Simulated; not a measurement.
# B2Fe2Ho, PBE: a self-consistent calculation at fixed positions

Program: an electronic-structure code (development build), plane waves with its own PAW datasets. The cell is a slab in vacuum. It was generated, and needn't be a real material.

## Input

Lengths are in Å, energies in eV and positions fractional. Keys for the starting density, mixing and convergence are left out.

```yaml
crystal:
  lattice:
    - [3.58196, 0.0, 0.0]
    - [1.796077, -5.141453, 0.0]
    - [0.0, 0.0, 11.003278]
  atoms:
    - { symbol: B, position: [0.639426, 0.649932, 0.074997] }
    - { symbol: B, position: [0.513466, 0.068428, 0.171252] }
    - { symbol: Fe, position: [0.866632, 0.336404, 0.175799] }
    - { symbol: Fe, position: [0.235001, 0.528902, 0.016418] }
    - { symbol: Ho, position: [0.100531, 0.764076, 0.272233] }
kpoints:
  mp_grid: { grid: [5, 4, 1], shift: [0.0, 0.0, 0.0] }
magnetization:
  spin_polarized: false
scf:
  occupations: { method: fermi_dirac }
  lower_state_search: "off"
hamiltonian:
  pseudopotentials: { kind: paw }
  xc: pbe
basis:
  ecutwfc: 420
```

## Result

- Free energy: -20583.8273 eV per cell, -4116.7655 eV per atom (its zero depends on the PAW datasets)
- Energy extrapolated to zero smearing: -20583.3591 eV per cell
- Valence electrons: 59
- k-points at the start of the run: 11
- Spin: not polarised

Electrons near each atom are the smooth valence density's integral over a sphere (radii in Å: B 1.15, Fe 1.40, Ho 1.40). The spheres may overlap, only waves up to 11 Å⁻¹ are summed, and the values aren't ionic charges.

| Atom | Electrons |
|---|---|
| B 1 | 2.88 |
| B 2 | 2.41 |
| Fe 3 | 15.69 |
| Fe 4 | 15.58 |
| Ho 5 | 18.98 |

Long-wave Fourier components of the smooth valence density, as its integral over the cell times exp(-iG·r), in electrons:

| h k l | d, Å | Re | Im |
|---|---|---|---|
| 0 0 1 | 11.003 | 23.7 | -39.3 |
| 0 0 2 | 5.502 | -11.8 | -13.6 |
| 0 1 0 | 5.141 | -18.8 | 8.75 |
| 0 1 1 | 4.658 | -10.5 | 1.32 |
| 0 1 -1 | 4.658 | -23.4 | -9.03 |
| 0 1 2 | 3.756 | -23.0 | 3.01 |
| 0 1 -2 | 3.756 | 0.60 | -12.8 |
| 0 0 3 | 3.668 | 4.36 | 10.7 |
| 1 1 0 | 3.384 | 12.5 | 10.5 |
| 1 0 0 | 3.382 | 18.4 | -10.1 |
| 1 1 1 | 3.234 | 2.17 | -7.08 |
| 1 1 -1 | 3.234 | -1.26 | 15.3 |
| 1 0 1 | 3.232 | 0.54 | -22.3 |
| 1 0 -1 | 3.232 | 2.62 | 11.4 |

This state isn't known to be the ground state.
